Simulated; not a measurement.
# Bi2I6B, PBE: a self-consistent calculation at fixed positions

Program: an electronic-structure code (development build), plane waves with its own PAW datasets. The cell is a crystal's, with a point defect. It was generated, and needn't be a real material.

## Input

Lengths are in Å, energies in eV and positions fractional. Keys for the starting density, mixing and convergence are left out.

```yaml
crystal:
  lattice:
    - [3.738688, 6.415537, -0.010901]
    - [-3.644497, 6.361156, 0.024777]
    - [-0.064179, -4.251537, 6.787365]
  atoms:
    - { symbol: Bi, position: [0.144493, 0.137155, 0.474621] }
    - { symbol: Bi, position: [0.864645, 0.798168, 0.508333] }
    - { symbol: I, position: [0.388746, 0.117688, 0.245601] }
    - { symbol: I, position: [0.750287, 0.416368, 0.23323] }
    - { symbol: I, position: [0.074039, 0.732466, 0.235219] }
    - { symbol: I, position: [0.588256, 0.919673, 0.744974] }
    - { symbol: I, position: [0.254063, 0.579653, 0.758971] }
    - { symbol: I, position: [0.933091, 0.280148, 0.790875] }
    - { symbol: B, position: [0.478147, 0.529393, 0.4744] }
kpoints:
  mp_grid: { grid: [3, 3, 3], shift: [0.0, 0.5, 0.5] }
magnetization:
  spin_polarized: false
scf:
  occupations: { method: methfessel_paxton, width: 0.1357 }
  lower_state_search: "off"
hamiltonian:
  pseudopotentials: { kind: paw }
  xc: pbe
basis:
  ecutwfc: 420
```

## Result

- Free energy: -70023.9330 eV per cell, -7780.4370 eV per atom (its zero depends on the PAW datasets)
- Energy extrapolated to zero smearing: -70023.9336 eV per cell
- Valence electrons: 135
- k-points at the start of the run: 14
- Spin: not polarised

Electrons near each atom are the smooth valence density's integral over a sphere (radii in Å: Bi 1.40, I 1.40, B 1.15). The spheres may overlap, only waves up to 11 Å⁻¹ are summed, and the values aren't ionic charges.

| Atom | Electrons |
|---|---|
| Bi 1 | 12.72 |
| Bi 2 | 12.76 |
| I 3 | 15.06 |
| I 4 | 15.09 |
| I 5 | 15.10 |
| I 6 | 15.08 |
| I 7 | 15.09 |
| I 8 | 15.05 |
| B 9 | 1.98 |

Long-wave Fourier components of the smooth valence density, as its integral over the cell times exp(-iG·r), in electrons:

| h k l | d, Å | Re | Im |
|---|---|---|---|
| 0 0 1 | 6.792 | -20.3 | -2.01 |
| 1 0 0 | 6.122 | 15.9 | -3.09 |
| 1 1 -1 | 6.091 | 9.44 | 0.52 |
| 0 1 0 | 6.080 | 3.18 | -0.22 |
| 1 0 -1 | 5.457 | -5.92 | 3.65 |
| 1 1 0 | 5.418 | -12.3 | -0.93 |
| 0 1 -1 | 5.367 | -7.08 | -5.78 |
| 0 1 1 | 3.992 | -14.2 | -5.10 |
| 1 0 1 | 3.979 | -8.85 | -0.34 |
| 1 1 -2 | 3.978 | -8.26 | -4.93 |
| 2 1 -1 | 3.713 | -18.8 | 2.03 |
| 1 -1 0 | 3.691 | -12.2 | -5.08 |
| 1 2 -1 | 3.666 | -14.9 | 8.25 |
| 1 0 -2 | 3.454 | 5.88 | -2.72 |

This state isn't known to be the ground state.
